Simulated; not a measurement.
# Sb2Cl6, a composed functional: a self-consistent calculation at fixed positions

Program: an electronic-structure code (development build), plane waves with its own PAW datasets. The cell is a known structure type with other elements put in, then strained and with its atoms displaced. It was generated, and needn't be a real material.

## Input

Lengths are in Å, energies in eV and positions fractional. Keys for the starting density, mixing and convergence are left out.

```yaml
crystal:
  lattice:
    - [0.029277, -3.894891, 5.314947]
    - [2.980765, -2.25087, -5.297677]
    - [3.780285, 2.056223, 5.2037]
  atoms:
    - { symbol: Sb, position: [0.981877, 0.991031, 0.992293] }
    - { symbol: Sb, position: [0.481836, 0.50042, 0.51298] }
    - { symbol: Cl, position: [0.373228, 0.901089, 0.78538] }
    - { symbol: Cl, position: [0.094755, 0.252351, 0.801631] }
    - { symbol: Cl, position: [0.707969, 0.563545, 0.762784] }
    - { symbol: Cl, position: [0.600078, 0.095752, 0.253323] }
    - { symbol: Cl, position: [0.931948, 0.770575, 0.264587] }
    - { symbol: Cl, position: [0.248173, 0.393927, 0.254322] }
kpoints:
  mp_grid: { grid: [2, 2, 2], shift: [0, 0, 0] }
magnetization:
  spin_polarized: false
scf:
  occupations: { method: fermi_dirac, width: 0.1408 }
hamiltonian:
  pseudopotentials: { kind: paw }
  xc: { preset: r2scan0, exx: 0.393 }
basis:
  ecutwfc: 500
```

## Result

The hybrid ran on the mesh above. Its free energy and density were then corrected to a 3×4×3 mesh, by adding the change that an r2SCAN run showed between the two meshes.

- Free energy: -19503.1178 eV per cell, -2437.8897 eV per atom (its zero depends on the PAW datasets)
- Valence electrons: 72
- k-points at the start of the run: 8
- Spin: not polarised

Electrons near each atom are the smooth valence density's integral over a sphere (radii in Å: Sb 1.40, Cl 1.28). The spheres may overlap, only waves up to 11 Å⁻¹ are summed, and the values aren't ionic charges.

| Atom | Electrons |
|---|---|
| Sb 1 | 12.94 |
| Sb 2 | 12.76 |
| Cl 3 | 6.29 |
| Cl 4 | 6.34 |
| Cl 5 | 6.27 |
| Cl 6 | 6.28 |
| Cl 7 | 6.21 |
| Cl 8 | 6.27 |

Long-wave Fourier components of the smooth valence density, as the integral over the cell of the density times exp(-iG·r), in electrons:

| h k l | d, Å | Re | Im |
|---|---|---|---|
| 0 0 1 | 5.674 | 2.82 | 1.03 |
| 1 0 0 | 5.624 | -0.06 | -1.71 |
| 0 1 0 | 5.423 | 0.27 | -0.46 |
| 1 -1 1 | 5.277 | 0.53 | 2.25 |
| 0 1 -1 | 4.851 | 24.5 | 1.49 |
| 1 0 1 | 4.744 | 24.1 | -0.80 |
| 1 -1 0 | 4.680 | 24.2 | 1.07 |
| 1 0 -1 | 3.515 | 18.2 | 2.51 |
| 1 1 0 | 3.418 | 10.3 | 2.24 |
| 0 1 1 | 3.378 | 18.4 | -1.90 |
| 1 -1 2 | 3.365 | 16.7 | 2.64 |
| 2 -1 1 | 3.287 | 4.98 | 3.56 |
| 1 -2 1 | 3.238 | 5.83 | 2.36 |
| 1 1 -1 | 2.984 | -19.4 | -4.52 |

This state isn't known to be the ground state.
